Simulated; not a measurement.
# Au2F12CaCl, r2SCAN: a self-consistent calculation at fixed positions

Program: an electronic-structure code (development build), plane waves with its own PAW datasets. The cell is a crystal's, with a point defect. It was generated, and needn't be a real material.

## Input

Lengths are in Å, energies in eV and positions fractional. Keys for the starting density, mixing and convergence are left out.

```yaml
crystal:
  lattice:
    - [5.123258, 0.040583, 0.00482]
    - [0.040583, 5.172974, 0.034296]
    - [0.008093, 0.057591, 8.567576]
  atoms:
    - { symbol: Au, position: [0.990174, 0.541146, 0.27424] }
    - { symbol: Au, position: [0.494816, 0.990406, 0.716564] }
    - { symbol: F, position: [0.277357, 0.742503, 0.286664] }
    - { symbol: F, position: [0.760909, 0.739351, 0.719666] }
    - { symbol: F, position: [0.766085, 0.209044, 0.280975] }
    - { symbol: F, position: [0.266632, 0.255564, 0.718283] }
    - { symbol: F, position: [0.978095, 0.461482, 0.047004] }
    - { symbol: F, position: [0.51966, 0.0148, 0.951844] }
    - { symbol: F, position: [0.004103, 0.483959, 0.507263] }
    - { symbol: F, position: [0.538179, 0.01122, 0.49355] }
    - { symbol: Ca, position: [0.984837, 0.02647, 0.996497] }
    - { symbol: F, position: [0.254496, 0.240082, 0.279128] }
    - { symbol: F, position: [0.24191, 0.763068, 0.72217] }
    - { symbol: F, position: [0.728632, 0.746193, 0.297074] }
    - { symbol: F, position: [0.758727, 0.261258, 0.715693] }
    - { symbol: Cl, position: [0.469852, 0.540418, 0.999046] }
kpoints:
  mp_grid: { grid: [4, 4, 2], shift: [0.0, 0.0, 0.0] }
magnetization:
  spin_polarized: false
scf:
  occupations: { method: fermi_dirac }
  lower_state_search: "off"
hamiltonian:
  pseudopotentials: { kind: paw }
  xc: r2scan
total_charge: 1
basis:
  ecutwfc: 500
```

## Result

- Free energy: -38934.8554 eV per cell, -2433.4285 eV per atom (its zero depends on the PAW datasets)
- Energy extrapolated to zero smearing: -38934.6884 eV per cell
- Valence electrons: 138
- k-points at the start of the run: 20
- Spin: not polarised

Electrons near each atom are the smooth valence density's integral over a sphere (radii in Å: Au 1.40, F 0.96, Ca 1.40, Cl 1.28). The spheres may overlap, only waves up to 11 Å⁻¹ are summed, and the values aren't ionic charges.

| Atom | Electrons |
|---|---|
| Au 1 | 18.78 |
| Au 2 | 19.09 |
| F 3 | 6.69 |
| F 4 | 6.68 |
| F 5 | 6.58 |
| F 6 | 6.75 |
| F 7 | 6.69 |
| F 8 | 6.67 |
| F 9 | 6.52 |
| F 10 | 6.58 |
| Ca 11 | 8.15 |
| F 12 | 6.58 |
| F 13 | 6.77 |
| F 14 | 6.83 |
| F 15 | 6.63 |
| Cl 16 | 5.85 |

Long-wave Fourier components of the smooth valence density, as its integral over the cell times exp(-iG·r), in electrons:

| h k l | d, Å | Re | Im |
|---|---|---|---|
| 0 0 1 | 8.567 | -3.27 | 0.33 |
| 0 1 0 | 5.172 | 3.73 | 1.69 |
| 1 0 0 | 5.123 | 1.21 | 3.25 |
| 0 1 1 | 4.454 | 3.55 | 26.9 |
| 0 1 -1 | 4.402 | -1.23 | -31.2 |
| 1 0 1 | 4.400 | 4.21 | -30.2 |
| 1 0 -1 | 4.393 | 1.77 | 28.8 |
| 0 0 2 | 4.284 | -37.4 | 0.18 |
| 1 1 0 | 3.669 | -37.8 | 0.02 |
| 1 -1 0 | 3.611 | -38.1 | 3.64 |
| 1 1 1 | 3.386 | 17.0 | -2.76 |
| 1 1 -1 | 3.360 | 13.3 | -2.59 |
| 1 -1 -1 | 3.337 | 12.2 | 3.21 |
| 0 1 2 | 3.321 | -1.67 | -6.11 |

This state isn't known to be the ground state.
